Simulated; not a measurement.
# Se2Mo, B3LYP: a self-consistent calculation at fixed positions

Program: an electronic-structure code (development build), plane waves with its own PAW datasets. The cell is strained, with displaced atoms. It was generated, and needn't be a real material.

## Input

Lengths are in Å, energies in eV and positions fractional. Keys for the starting density, mixing and convergence are left out.

```yaml
crystal:
  lattice:
    - [3.264889, 0.084398, -0.054964]
    - [-1.559354, 2.805626, 0.019322]
    - [-1.716006, 0.888574, 6.349965]
  atoms:
    - { symbol: Se, position: [0.762902, 0.215329, 0.285919] }
    - { symbol: Mo, position: [0.31984, 0.636954, 0.984414], spin: 2.0 }
    - { symbol: Se, position: [0.605626, 0.350207, 0.738854] }
kpoints:
  mp_grid: { grid: [4, 4, 2], shift: [0, 0, 0] }
magnetization:
  spin_polarized: true
scf:
  occupations: { method: fermi_dirac }
hamiltonian:
  pseudopotentials: { kind: paw }
  xc: b3lyp
basis:
  ecutwfc: 420
```

## Result

The hybrid ran on the mesh above. Its free energy and density were then corrected to a 6×6×3 mesh, by adding the change that a BLYP run showed between the two meshes.

- Free energy: -15926.6777 eV per cell, -5308.8926 eV per atom (its zero depends on the PAW datasets)
- Valence electrons: 46
- k-points at the start of the run: 20
- Spin: collinear, with every site's spin moment under 0.01 μB

Electrons near each atom are the smooth valence density's integral over a sphere (radii in Å: Se 1.40, Mo 1.40). The spheres may overlap, only waves up to 11 Å⁻¹ are summed, and the values aren't ionic charges.

| Atom | Electrons |
|---|---|
| Se 1 | 15.01 |
| Mo 2 | 12.78 |
| Se 3 | 15.37 |

Long-wave Fourier components of the smooth valence density, as its integral over the cell times exp(-iG·r), in electrons:

| h k l | d, Å | Re | Im |
|---|---|---|---|
| 0 0 1 | 6.322 | 7.70 | 1.50 |
| 0 0 2 | 3.161 | -13.3 | 4.92 |
| 1 0 0 | 2.847 | -10.6 | 10.4 |
| 0 1 0 | 2.815 | -8.60 | -13.2 |
| 1 0 -1 | 2.793 | -6.94 | 0.14 |
| 1 -1 -1 | 2.749 | -13.2 | -2.54 |
| 0 1 1 | 2.722 | -6.50 | -0.60 |
| 1 -1 0 | 2.639 | -12.5 | -1.01 |
| 0 1 -1 | 2.444 | -2.10 | 15.0 |
| 1 0 1 | 2.435 | 1.74 | -16.2 |
| 1 -1 -2 | 2.419 | 9.52 | 16.3 |
| 1 0 -2 | 2.337 | 6.21 | -19.4 |
| 0 1 2 | 2.271 | 1.97 | 19.6 |
| 1 -1 1 | 2.208 | 10.3 | 12.1 |

This state isn't known to be the ground state.
